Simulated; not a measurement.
# SbHgN3H6, a composed functional: a self-consistent calculation at fixed positions

Program: an electronic-structure code (development build), plane waves with its own PAW datasets. The cell is a known structure type with other elements put in, at an estimated volume. It was generated, and needn't be a real material.

## Input

Lengths are in Å, energies in eV and positions fractional. Keys for the starting density, mixing and convergence are left out.

```yaml
crystal:
  lattice:
    - [5.056079, 0.0, 0.0]
    - [0.0, 5.056079, 0.0]
    - [0.0, 0.0, 5.056079]
  atoms:
    - { symbol: Sb, position: [0.0, 0.0, 0.0] }
    - { symbol: Hg, position: [0.5, 0.5, 0.5] }
    - { symbol: "N", position: [0.0, 0.5, 0.5] }
    - { symbol: "N", position: [0.5, 0.0, 0.5] }
    - { symbol: "N", position: [0.5, 0.5, 0.0] }
    - { symbol: H, position: [0.0, 0.24, 0.5] }
    - { symbol: H, position: [0.0, 0.76, 0.5] }
    - { symbol: H, position: [0.5, 0.0, 0.24] }
    - { symbol: H, position: [0.5, 0.0, 0.76] }
    - { symbol: H, position: [0.24, 0.5, 0.0] }
    - { symbol: H, position: [0.76, 0.5, 0.0] }
kpoints:
  mp_grid: { grid: [4, 4, 4], shift: [0.5, 0.5, 0.5] }
magnetization:
  spin_polarized: false
scf:
  occupations: { method: fermi_dirac, width: 0.0301 }
  lower_state_search: "off"
hamiltonian:
  pseudopotentials: { kind: paw }
  xc: { exchange: { rpw86: 0.81, rpbe: 0.19 }, correlation: pbesol }
total_charge: 1
basis:
  ecutwfc: 420
```

## Result

- Free energy: -21691.3639 eV per cell, -1971.9422 eV per atom (its zero depends on the PAW datasets)
- Energy extrapolated to zero smearing: -21691.3484 eV per cell
- Valence electrons: 55
- k-points at the start of the run: 4
- Spin: not polarised

Electrons near each atom are the smooth valence density's integral over a sphere (radii in Å: Sb 1.40, Hg 1.40, N 1.02, H 0.66). The spheres may overlap, only waves up to 11 Å⁻¹ are summed, and the values aren't ionic charges.

| Atom | Electrons |
|---|---|
| Sb 1 | 12.63 |
| Hg 2 | 18.30 |
| N 3 | 4.55 |
| N 4 | 4.55 |
| N 5 | 4.55 |
| H 6 | 0.53 |
| H 7 | 0.53 |
| H 8 | 0.53 |
| H 9 | 0.53 |
| H 10 | 0.53 |
| H 11 | 0.53 |

Long-wave Fourier components of the smooth valence density, as its integral over the cell times exp(-iG·r), in electrons:

| h k l | d, Å | Re | Im |
|---|---|---|---|
| 0 0 1 | 5.056 | -9.03 | 0.00 |
| 0 1 0 | 5.056 | -9.03 | 0.00 |
| 1 0 0 | 5.056 | -9.03 | 0.00 |
| 0 1 1 | 3.575 | 19.0 | 0.00 |
| 0 1 -1 | 3.575 | 19.0 | 0.00 |
| 1 0 1 | 3.575 | 19.0 | 0.00 |
| 1 0 -1 | 3.575 | 19.0 | 0.00 |
| 1 1 0 | 3.575 | 19.0 | 0.00 |
| 1 -1 0 | 3.575 | 19.0 | 0.00 |
| 1 1 1 | 2.919 | 6.06 | 0.00 |
| 1 1 -1 | 2.919 | 6.06 | 0.00 |
| 1 -1 1 | 2.919 | 6.06 | 0.00 |
| 1 -1 -1 | 2.919 | 6.06 | 0.00 |
| 0 0 2 | 2.528 | 27.3 | 0.00 |

This state isn't known to be the ground state.
